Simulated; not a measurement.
# Si4Hf4, LDA: a self-consistent calculation at fixed positions

Program: an electronic-structure code (development build), plane waves with its own PAW datasets. The cell is strained, with displaced atoms. It was generated, and needn't be a real material.

## Input

Lengths are in Å, energies in eV and positions fractional. Keys for the starting density, mixing and convergence are left out.

```yaml
crystal:
  lattice:
    - [6.960233, -0.09168, -0.031632]
    - [-0.050198, 3.538531, 0.149557]
    - [-0.023982, 0.207089, 5.174243]
  atoms:
    - { symbol: Si, position: [0.028615, 0.230585, 0.63254] }
    - { symbol: Si, position: [0.455874, 0.733728, 0.130389] }
    - { symbol: Si, position: [0.544963, 0.240253, 0.852447] }
    - { symbol: Si, position: [0.969832, 0.745043, 0.364667] }
    - { symbol: Hf, position: [0.175178, 0.266986, 0.112969] }
    - { symbol: Hf, position: [0.300894, 0.742548, 0.624263] }
    - { symbol: Hf, position: [0.665976, 0.252274, 0.383422] }
    - { symbol: Hf, position: [0.809671, 0.771983, 0.862772] }
kpoints:
  mp_grid: { grid: [3, 5, 4], shift: [0.5, 0.5, 0.5] }
magnetization:
  spin_polarized: false
scf:
  occupations: { method: fermi_dirac }
  lower_state_search: "off"
hamiltonian:
  pseudopotentials: { kind: paw }
  xc: lda
basis:
  ecutwfc: 420
```

## Result

- Free energy: -64348.0548 eV per cell, -8043.5068 eV per atom (its zero depends on the PAW datasets)
- Energy extrapolated to zero smearing: -64348.0085 eV per cell
- Valence electrons: 120
- k-points at the start of the run: 30
- Spin: not polarised

Electrons near each atom are the smooth valence density's integral over a sphere (radii in Å: Si 1.40, Hf 1.40). The spheres may overlap, only waves up to 11 Å⁻¹ are summed, and the values aren't ionic charges.

| Atom | Electrons |
|---|---|
| Si 1 | 4.17 |
| Si 2 | 4.01 |
| Si 3 | 4.05 |
| Si 4 | 4.05 |
| Hf 5 | 24.29 |
| Hf 6 | 24.30 |
| Hf 7 | 24.26 |
| Hf 8 | 24.35 |

Long-wave Fourier components of the smooth valence density, as its integral over the cell times exp(-iG·r), in electrons:

| h k l | d, Å | Re | Im |
|---|---|---|---|
| 1 0 0 | 6.958 | 0.17 | -1.06 |
| 0 0 1 | 5.161 | -1.14 | 3.37 |
| 1 0 -1 | 4.160 | 20.4 | -2.75 |
| 1 0 1 | 4.130 | 17.9 | 1.05 |
| 0 1 0 | 3.529 | -0.49 | -0.09 |
| 2 0 0 | 3.479 | -44.3 | -7.64 |
| 1 -1 0 | 3.182 | 0.32 | 2.82 |
| 1 1 0 | 3.114 | 0.93 | 6.45 |
| 0 1 1 | 3.031 | -44.3 | 1.74 |
| 2 0 -1 | 2.895 | 33.4 | 7.87 |
| 2 0 1 | 2.875 | -33.2 | -5.91 |
| 0 1 -1 | 2.808 | 44.1 | -3.94 |
| 1 -1 -1 | 2.807 | 43.2 | 4.88 |
| 1 1 1 | 2.751 | -43.6 | -1.33 |

This state isn't known to be the ground state.
